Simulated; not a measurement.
# O2NC2SH7, r2SCAN: a self-consistent calculation at fixed positions

Program: an electronic-structure code (development build), plane waves with its own PAW datasets. The system is an isolated atom, molecule or cluster in a periodic box.

## Input

Lengths are in Å, energies in eV and positions fractional. Keys for the starting density, mixing and convergence are left out.

```yaml
crystal:
  lattice:
    - [14.500476, 0.0, 0.0]
    - [0.0, 14.441536, 0.0]
    - [0.0, 0.0, 15.426517]
  atoms:
    - { symbol: O, position: [0.392440165, 0.449615641, 0.470447441] }
    - { symbol: "N", position: [0.477347642, 0.478141581, 0.450721467] }
    - { symbol: C, position: [0.536933233, 0.484331431, 0.523459667] }
    - { symbol: C, position: [0.526762977, 0.562898591, 0.572679376] }
    - { symbol: S, position: [0.433259487, 0.55617572, 0.633723873] }
    - { symbol: O, position: [0.501557001, 0.396589022, 0.394273191] }
    - { symbol: H, position: [0.389667555, 0.391257914, 0.499405552] }
    - { symbol: H, position: [0.536045609, 0.419217173, 0.557655317] }
    - { symbol: H, position: [0.610332445, 0.460697645, 0.497189343] }
    - { symbol: H, position: [0.512423142, 0.608742086, 0.526134594] }
    - { symbol: H, position: [0.598514451, 0.582910772, 0.599148] }
    - { symbol: H, position: [0.404175236, 0.474147558, 0.625345499] }
    - { symbol: H, position: [0.561079489, 0.42075328, 0.366276127] }
kpoints:
  mp_grid: { grid: [1, 1, 1], shift: [0.0, 0.0, 0.0] }
magnetization:
  spin_polarized: false
scf:
  occupations: { method: gaussian, width: 0.1994 }
  lower_state_search: "off"
hamiltonian:
  pseudopotentials: { kind: paw }
  xc: r2scan
basis:
  ecutwfc: 500
```

## Result

- Free energy: -3036.8203 eV per cell, -233.6016 eV per atom (its zero depends on the PAW datasets)
- Energy extrapolated to zero smearing: -3036.8203 eV per cell
- Valence electrons: 38
- k-points at the start of the run: 1
- Spin: not polarised

Electrons near each atom are the smooth valence density's integral over a sphere (radii in Å: O 0.95, N 1.02, C 1.06, S 1.32, H 0.66). The spheres may overlap, only waves up to 11 Å⁻¹ are summed, and the values aren't ionic charges.

| Atom | Electrons |
|---|---|
| O 1 | 6.10 |
| N 2 | 5.64 |
| C 3 | 5.02 |
| C 4 | 5.03 |
| S 5 | 6.02 |
| O 6 | 5.81 |
| H 7 | 1.09 |
| H 8 | 0.91 |
| H 9 | 0.78 |
| H 10 | 1.02 |
| H 11 | 0.80 |
| H 12 | 0.85 |
| H 13 | 0.92 |

Long-wave Fourier components of the smooth valence density, as its integral over the cell times exp(-iG·r), in electrons:

| h k l | d, Å | Re | Im |
|---|---|---|---|
| 0 0 1 | 15.427 | -32.3 | 1.35 |
| 1 0 0 | 14.501 | -34.3 | -4.68 |
| 0 1 0 | 14.441 | -34.1 | -3.73 |
| 1 0 1 | 10.566 | 29.7 | 2.91 |
| 1 0 -1 | 10.566 | 28.5 | 4.74 |
| 0 1 1 | 10.543 | 23.8 | 2.00 |
| 0 1 -1 | 10.543 | 34.4 | 5.18 |
| 1 1 0 | 10.232 | 29.9 | 7.71 |
| 1 -1 0 | 10.232 | 31.6 | 0.98 |
| 1 1 1 | 8.527 | -20.8 | -5.05 |
| 1 1 -1 | 8.527 | -29.5 | -8.39 |
| 1 -1 1 | 8.527 | -32.7 | 0.34 |
| 1 -1 -1 | 8.527 | -21.8 | -1.11 |
| 0 0 2 | 7.713 | 19.1 | -0.45 |

This state isn't known to be the ground state.
